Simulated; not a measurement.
# Ti2Gd2Si2, a composed functional: a self-consistent calculation at fixed positions

Program: an electronic-structure code (development build), plane waves with its own PAW datasets. The cell is strained, with displaced atoms. It was generated, and needn't be a real material.

## Input

Lengths are in Å, energies in eV and positions fractional. Keys for the starting density, mixing and convergence are left out.

```yaml
crystal:
  lattice:
    - [4.116939, -0.018488, -0.021999]
    - [-0.018488, 4.173074, 0.015545]
    - [-0.04154, 0.029353, 7.791097]
  atoms:
    - { symbol: Ti, position: [0.747064, 0.2472, 0.997674] }
    - { symbol: Ti, position: [0.248874, 0.748901, 0.001941] }
    - { symbol: Gd, position: [0.265108, 0.254295, 0.648864] }
    - { symbol: Gd, position: [0.749252, 0.758829, 0.3539] }
    - { symbol: Si, position: [0.250306, 0.247252, 0.249553] }
    - { symbol: Si, position: [0.749007, 0.752428, 0.763261] }
kpoints:
  mp_grid: { grid: [5, 4, 3], shift: [0.0, 0.0, 0.5] }
magnetization:
  spin_polarized: false
scf:
  occupations: { method: fermi_dirac }
  lower_state_search: "off"
hamiltonian:
  pseudopotentials: { kind: paw }
  xc: { exchange: { slater: 0.85, pbe: 0.15 }, correlation: vwn5 }
basis:
  ecutwfc: 420
```

## Result

- Free energy: -24481.4067 eV per cell, -4080.2345 eV per atom (its zero depends on the PAW datasets)
- Energy extrapolated to zero smearing: -24480.5051 eV per cell
- Valence electrons: 68
- k-points at the start of the run: 31
- Spin: not polarised

Electrons near each atom are the smooth valence density's integral over a sphere (radii in Å: Ti 1.40, Gd 1.40, Si 1.40). The spheres may overlap, only waves up to 11 Å⁻¹ are summed, and the values aren't ionic charges.

| Atom | Electrons |
|---|---|
| Ti 1 | 10.79 |
| Ti 2 | 10.78 |
| Gd 3 | 15.86 |
| Gd 4 | 15.86 |
| Si 5 | 3.31 |
| Si 6 | 3.34 |

Long-wave Fourier components of the smooth valence density, as its integral over the cell times exp(-iG·r), in electrons:

| h k l | d, Å | Re | Im |
|---|---|---|---|
| 0 0 1 | 7.791 | 2.73 | 0.18 |
| 0 1 0 | 4.173 | 0.56 | -0.02 |
| 1 0 0 | 4.117 | -1.44 | 0.05 |
| 0 0 2 | 3.895 | 6.28 | 0.52 |
| 0 1 1 | 3.690 | 16.2 | -0.83 |
| 0 1 -1 | 3.667 | -16.4 | 0.80 |
| 1 0 -1 | 3.656 | -15.1 | 0.85 |
| 1 0 1 | 3.624 | 16.3 | -0.96 |
| 1 -1 0 | 2.944 | 8.54 | -0.09 |
| 1 1 0 | 2.918 | -8.39 | 2.11 |
| 0 1 2 | 2.858 | -19.1 | 1.16 |
| 1 0 -2 | 2.845 | 19.9 | -0.54 |
| 0 1 -2 | 2.837 | 18.9 | -0.46 |
| 1 0 2 | 2.814 | -19.3 | 1.18 |

This state isn't known to be the ground state.
